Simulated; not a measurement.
# BYbCr3, PBE +U: a self-consistent calculation at fixed positions

Program: an electronic-structure code (development build), plane waves with its own PAW datasets. The cell is a known structure type with other elements put in, at an estimated volume. It was generated, and needn't be a real material.

## Input

Lengths are in Å, energies in eV and positions fractional. Keys for the starting density, mixing and convergence are left out.

```yaml
crystal:
  lattice:
    - [4.13319436, 0.0, 0.0]
    - [0.0, 4.13319436, 0.0]
    - [0.0, 0.0, 4.13319436]
  atoms:
    - { symbol: B, position: [0.5, 0.5, 0.5], spin: 0.0 }
    - { symbol: Yb, position: [0.0, 0.0, 0.0], spin: 1.0 }
    - { symbol: Cr, position: [0.0, 0.5, 0.5], spin: -3.0 }
    - { symbol: Cr, position: [0.5, 0.0, 0.5], spin: 3.0 }
    - { symbol: Cr, position: [0.5, 0.5, 0.0], spin: -3.0 }
kpoints:
  mp_grid: { grid: [4, 4, 4], shift: [0.0, 0.0, 0.0] }
magnetization:
  spin_polarized: true
scf:
  occupations: { method: tetrahedron }
hamiltonian:
  pseudopotentials: { kind: paw }
  xc: pbe
  hubbard:
    projectors: all-electron-ortho-atomic
    sites:
      - { species: Cr, l: d, u_eff: 3.38 }
      - { species: Yb, l: f, u_eff: 3.87 }
basis:
  ecutwfc: 420
```

## Result

- Free energy: -24074.6346 eV per cell, -4814.9269 eV per atom (its zero depends on the PAW datasets)
- Valence electrons: 69
- k-points at the start of the run: 18
- Spin: collinear
- Total spin moment of the cell: about -2.9 μB

Electrons near each atom are the smooth valence density's integral over a sphere (radii in Å: B 1.15, Yb 1.40, Cr 1.40). The spheres may overlap, only waves up to 11 Å⁻¹ are summed, and the values aren't ionic charges. The spin moments are the program's own, from other spheres that don't overlap.

| Atom | Electrons | Spin moment, μB |
|---|---|---|
| B 1 | 3.36 | 0.19 |
| Yb 2 | 22.39 | -0.04 |
| Cr 3 | 13.61 | -2.79 |
| Cr 4 | 13.59 | 3.09 |
| Cr 5 | 13.61 | -2.79 |

Long-wave Fourier components of the smooth valence density, as its integral over the cell times exp(-iG·r), in electrons:

| h k l | d, Å | Re | Im |
|---|---|---|---|
| 0 0 1 | 4.133 | 6.05 | 0.00 |
| 0 1 0 | 4.133 | 5.97 | 0.00 |
| 1 0 0 | 4.133 | 6.05 | 0.00 |
| 0 1 1 | 2.923 | 8.42 | 0.00 |
| 0 1 -1 | 2.923 | 8.42 | 0.00 |
| 1 0 1 | 2.923 | 8.49 | 0.00 |
| 1 0 -1 | 2.923 | 8.49 | 0.00 |
| 1 1 0 | 2.923 | 8.42 | 0.00 |
| 1 -1 0 | 2.923 | 8.42 | 0.00 |
| 1 1 1 | 2.386 | 36.8 | 0.00 |
| 1 1 -1 | 2.386 | 36.8 | 0.00 |
| 1 -1 1 | 2.386 | 36.8 | 0.00 |
| 1 -1 -1 | 2.386 | 36.8 | 0.00 |
| 0 0 2 | 2.067 | 33.6 | 0.00 |

This state isn't known to be the ground state.
